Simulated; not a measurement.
# ReF6K2, a composed functional: a self-consistent calculation at fixed positions

Program: an electronic-structure code (development build), plane waves with its own PAW datasets. The cell is a slab in vacuum. It was generated, and needn't be a real material.

## Input

Lengths are in Å, energies in eV and positions fractional. Keys for the starting density, mixing and convergence are left out.

```yaml
crystal:
  lattice:
    - [10.148589, 0.0, 0.0]
    - [-0.088405, 4.406234, 0.0]
    - [0.0, 0.0, 10.141271]
  atoms:
    - { symbol: Re, position: [0.609799, 0.997245, 0.225477] }
    - { symbol: F, position: [0.209397, 0.262817, 0.097901] }
    - { symbol: F, position: [0.722697, 0.267566, 0.084522] }
    - { symbol: F, position: [0.463176, 0.182292, 0.215924] }
    - { symbol: F, position: [0.806325, 0.799652, 0.236209] }
    - { symbol: F, position: [0.038509, 0.752642, 0.078032] }
    - { symbol: F, position: [0.565439, 0.83176, 0.086235] }
    - { symbol: K, position: [0.92957, 0.323405, 0.210759] }
    - { symbol: K, position: [0.285238, 0.730724, 0.22372] }
kpoints:
  mp_grid: { grid: [2, 4, 1], shift: [0.0, 0.5, 0.0] }
magnetization:
  spin_polarized: false
scf:
  occupations: { method: gaussian, width: 0.1249 }
  lower_state_search: "off"
hamiltonian:
  pseudopotentials: { kind: paw }
  xc: { exchange: r2scan, correlation: pbesol }
basis:
  ecutwfc: 500
```

## Result

- Free energy: -18847.3049 eV per cell, -2094.1450 eV per atom (its zero depends on the PAW datasets)
- Energy extrapolated to zero smearing: -18847.2505 eV per cell
- Valence electrons: 75
- k-points at the start of the run: 4
- Spin: not polarised

Electrons near each atom are the smooth valence density's integral over a sphere (radii in Å: Re 1.40, F 0.96, K 1.40). The spheres may overlap, only waves up to 11 Å⁻¹ are summed, and the values aren't ionic charges.

| Atom | Electrons |
|---|---|
| Re 1 | 14.77 |
| F 2 | 6.63 |
| F 3 | 6.65 |
| F 4 | 6.89 |
| F 5 | 6.69 |
| F 6 | 6.58 |
| F 7 | 6.94 |
| K 8 | 7.87 |
| K 9 | 7.83 |

Long-wave Fourier components of the smooth valence density, as the integral over the cell of the density times exp(-iG·r), in electrons:

| h k l | d, Å | Re | Im |
|---|---|---|---|
| 1 0 0 | 10.146 | -8.00 | 10.4 |
| 0 0 1 | 10.141 | 31.8 | -57.8 |
| 1 0 1 | 7.173 | 8.94 | 10.5 |
| 1 0 -1 | 7.173 | -9.10 | -6.24 |
| 2 0 0 | 5.073 | -0.71 | -9.11 |
| 0 0 2 | 5.071 | -24.0 | -36.1 |
| 2 0 1 | 4.537 | -2.69 | -9.49 |
| 2 0 -1 | 4.537 | 2.56 | -10.7 |
| 1 0 2 | 4.536 | 10.6 | -4.83 |
| 1 0 -2 | 4.536 | 6.08 | -7.95 |
| 0 1 0 | 4.406 | 13.5 | 0.35 |
| 1 -1 0 | 4.072 | -15.4 | 6.64 |
| 0 1 1 | 4.041 | 3.42 | -13.5 |
| 0 1 -1 | 4.041 | 2.79 | 10.3 |

This state isn't known to be the ground state.
